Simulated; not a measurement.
# K2CdSe2O6, a composed functional: a self-consistent calculation at fixed positions

Program: an electronic-structure code (development build), plane waves with its own PAW datasets. The cell is disordered. It was generated, and needn't be a real material.

## Input

Lengths are in Å, energies in eV and positions fractional. Keys for the starting density, mixing and convergence are left out.

```yaml
crystal:
  lattice:
    - [5.588725, -1.153922, -0.177804]
    - [-0.38731, 5.79831, 0.243719]
    - [0.27195, 0.875485, 6.335381]
  atoms:
    - { symbol: K, position: [0.992014, 0.043003, 0.72706] }
    - { symbol: K, position: [0.475212, 0.035444, 0.347453] }
    - { symbol: Cd, position: [0.176618, 0.469192, 0.30318] }
    - { symbol: Se, position: [0.571441, 0.696282, 0.033503] }
    - { symbol: Se, position: [0.41461, 0.540295, 0.681265] }
    - { symbol: O, position: [0.768713, 0.517147, 0.295485] }
    - { symbol: O, position: [0.472274, 0.185594, 0.872707] }
    - { symbol: O, position: [0.884502, 0.548467, 0.686249] }
    - { symbol: O, position: [0.919299, 0.176785, 0.115874] }
    - { symbol: O, position: [0.996396, 0.5807, 0.965778] }
    - { symbol: O, position: [0.882222, 0.856121, 0.297149] }
kpoints:
  mp_grid: { grid: [4, 3, 3], shift: [0.0, 0.0, 0.0] }
magnetization:
  spin_polarized: false
scf:
  occupations: { method: tetrahedron }
  lower_state_search: "off"
hamiltonian:
  pseudopotentials: { kind: paw }
  xc:
    exchange: { pbe: { weight: 1.0, kappa: 0.608, mu: 0.2615 } }
    correlation: pbe
basis:
  ecutwfc: 420
```

## Result

- Free energy: -25737.4873 eV per cell, -2339.7716 eV per atom (its zero depends on the PAW datasets)
- Valence electrons: 106
- k-points at the start of the run: 19
- Spin: not polarised

Electrons near each atom are the smooth valence density's integral over a sphere (radii in Å: K 1.40, Cd 1.40, Se 1.40, O 0.95). The spheres may overlap, only waves up to 11 Å⁻¹ are summed, and the values aren't ionic charges.

| Atom | Electrons |
|---|---|
| K 1 | 7.86 |
| K 2 | 7.85 |
| Cd 3 | 18.59 |
| Se 4 | 14.62 |
| Se 5 | 14.63 |
| O 6 | 5.32 |
| O 7 | 5.28 |
| O 8 | 5.21 |
| O 9 | 5.27 |
| O 10 | 5.24 |
| O 11 | 5.26 |

Long-wave Fourier components of the smooth valence density, as its integral over the cell times exp(-iG·r), in electrons:

| h k l | d, Å | Re | Im |
|---|---|---|---|
| 0 0 1 | 6.299 | 5.11 | -9.58 |
| 0 1 0 | 5.515 | -28.6 | 8.83 |
| 1 0 0 | 5.498 | -2.98 | -2.67 |
| 0 1 1 | 4.570 | 3.05 | 8.19 |
| 1 -1 0 | 4.555 | 10.8 | 20.9 |
| 1 0 1 | 4.209 | -4.43 | 1.90 |
| 1 0 -1 | 4.079 | -3.97 | 19.6 |
| 1 -1 -1 | 3.921 | -6.96 | -9.64 |
| 0 1 -1 | 3.827 | 2.95 | 4.01 |
| 1 -1 1 | 3.497 | 12.4 | 12.9 |
| 1 1 0 | 3.456 | -7.47 | 4.13 |
| 1 1 1 | 3.212 | 2.25 | 7.32 |
| 0 0 2 | 3.150 | -20.8 | 2.67 |
| 0 1 2 | 2.971 | 14.8 | 13.5 |

This state isn't known to be the ground state.
